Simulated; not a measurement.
# Ni2Sb4, a composed functional: a self-consistent calculation at fixed positions

Program: an electronic-structure code (development build), plane waves with its own PAW datasets. The cell is a known structure type with other elements put in, then strained and with its atoms displaced. It was generated, and needn't be a real material.

## Input

Lengths are in Å, energies in eV and positions fractional. Keys for the starting density, mixing and convergence are left out.

```yaml
crystal:
  lattice:
    - [5.350294, -0.053917, -0.000901]
    - [-0.065669, 6.253135, 0.1201]
    - [-0.000671, 0.073462, 3.909078]
  atoms:
    - { symbol: Ni, position: [0.009091, 0.98663, 0.057916] }
    - { symbol: Ni, position: [0.496086, 0.500584, 0.432108] }
    - { symbol: Sb, position: [0.203025, 0.390598, 0.962566] }
    - { symbol: Sb, position: [0.796316, 0.608131, 0.011882] }
    - { symbol: Sb, position: [0.642702, 0.073837, 0.537129] }
    - { symbol: Sb, position: [0.321489, 0.869801, 0.558185] }
kpoints:
  mp_grid: { grid: [4, 3, 5], shift: [0.5, 0.0, 0.0] }
magnetization:
  spin_polarized: false
scf:
  occupations: { method: gaussian, width: 0.2455 }
  lower_state_search: "off"
hamiltonian:
  pseudopotentials: { kind: paw }
  xc: { exchange: { pbe: 0.13, rpbe: 0.87 }, correlation: pbe }
basis:
  ecutwfc: 420
```

## Result

- Free energy: -37651.9968 eV per cell, -6275.3328 eV per atom (its zero depends on the PAW datasets)
- Energy extrapolated to zero smearing: -37651.9558 eV per cell
- Valence electrons: 96
- k-points at the start of the run: 30
- Spin: not polarised

Electrons near each atom are the smooth valence density's integral over a sphere (radii in Å: Ni 1.38, Sb 1.40). The spheres may overlap, only waves up to 11 Å⁻¹ are summed, and the values aren't ionic charges.

| Atom | Electrons |
|---|---|
| Ni 1 | 17.51 |
| Ni 2 | 17.82 |
| Sb 3 | 13.19 |
| Sb 4 | 13.22 |
| Sb 5 | 13.53 |
| Sb 6 | 13.66 |

Long-wave Fourier components of the smooth valence density, as its integral over the cell times exp(-iG·r), in electrons:

| h k l | d, Å | Re | Im |
|---|---|---|---|
| 0 1 0 | 6.249 | 0.31 | 5.04 |
| 1 0 0 | 5.349 | -5.94 | -2.80 |
| 1 -1 0 | 4.106 | 18.5 | -0.43 |
| 1 1 0 | 4.023 | 14.2 | 1.10 |
| 0 0 1 | 3.907 | 0.99 | -3.73 |
| 0 1 1 | 3.371 | -2.20 | 2.84 |
| 0 1 -1 | 3.258 | -3.48 | -5.16 |
| 1 0 1 | 3.155 | 43.9 | -0.94 |
| 1 0 -1 | 3.155 | 36.7 | 2.04 |
| 0 2 0 | 3.124 | 36.2 | 4.07 |
| 1 -1 -1 | 2.866 | 24.6 | 11.0 |
| 1 1 1 | 2.838 | -14.9 | -11.4 |
| 1 -1 1 | 2.796 | 18.5 | -17.6 |
| 1 1 -1 | 2.769 | -14.0 | 9.78 |

This state isn't known to be the ground state.
